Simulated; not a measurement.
# Cl4Pb2, a composed functional: a self-consistent calculation at fixed positions

Program: an electronic-structure code (development build), plane waves with its own PAW datasets. The cell is a known structure type with other elements put in, then strained and with its atoms displaced. It was generated, and needn't be a real material.

## Input

Lengths are in Å, energies in eV and positions fractional. Keys for the starting density, mixing and convergence are left out.

```yaml
crystal:
  lattice:
    - [-0.032392, 0.092261, 5.913304]
    - [5.933796, 0.120447, -0.032752]
    - [3.094846, 5.439398, -2.886477]
  atoms:
    - { symbol: Cl, position: [0.102902, 0.092439, 0.219033] }
    - { symbol: Cl, position: [0.896098, 0.902939, 0.791925] }
    - { symbol: Cl, position: [0.384032, 0.314629, 0.776856] }
    - { symbol: Cl, position: [0.601317, 0.676013, 0.219946] }
    - { symbol: Pb, position: [0.247622, 0.003829, 0.988833] }
    - { symbol: Pb, position: [0.746937, 0.994009, 0.994355] }
kpoints:
  mp_grid: { grid: [4, 4, 4], shift: [0.0, 0.5, 0.0] }
magnetization:
  spin_polarized: false
scf:
  occupations: { method: fermi_dirac }
  lower_state_search: "off"
hamiltonian:
  pseudopotentials: { kind: paw }
  xc: { exchange: pbe, correlation: pbe }
total_charge: 1
basis:
  ecutwfc: 420
```

## Result

- Free energy: -28128.2380 eV per cell, -4688.0397 eV per atom (its zero depends on the PAW datasets)
- Energy extrapolated to zero smearing: -28128.1437 eV per cell
- Valence electrons: 55
- k-points at the start of the run: 32
- Spin: not polarised

Electrons near each atom are the smooth valence density's integral over a sphere (radii in Å: Cl 1.28, Pb 1.40). The spheres may overlap, only waves up to 11 Å⁻¹ are summed, and the values aren't ionic charges.

| Atom | Electrons |
|---|---|
| Cl 1 | 6.40 |
| Cl 2 | 6.57 |
| Cl 3 | 6.55 |
| Cl 4 | 6.48 |
| Pb 5 | 12.76 |
| Pb 6 | 12.74 |

Long-wave Fourier components of the smooth valence density, as its integral over the cell times exp(-iG·r), in electrons:

| h k l | d, Å | Re | Im |
|---|---|---|---|
| 0 0 1 | 5.420 | 26.7 | 1.04 |
| 0 1 1 | 5.295 | 27.0 | 1.70 |
| 1 0 0 | 5.260 | 0.20 | -0.37 |
| 1 0 -1 | 5.121 | -0.28 | 0.06 |
| 0 1 0 | 5.114 | 26.1 | 0.13 |
| 1 -1 -1 | 4.212 | 0.30 | 0.09 |
| 1 1 0 | 4.161 | 0.12 | -0.12 |
| 1 1 1 | 3.386 | -15.3 | -0.61 |
| 1 -1 -2 | 3.336 | -15.1 | -0.35 |
| 1 -1 0 | 3.315 | 15.5 | 0.07 |
| 1 1 -1 | 3.222 | 13.9 | 0.91 |
| 0 1 2 | 3.144 | 13.6 | 2.44 |
| 1 0 1 | 3.128 | 0.77 | 0.35 |
| 1 0 -2 | 3.040 | -0.11 | -0.06 |

This state isn't known to be the ground state.
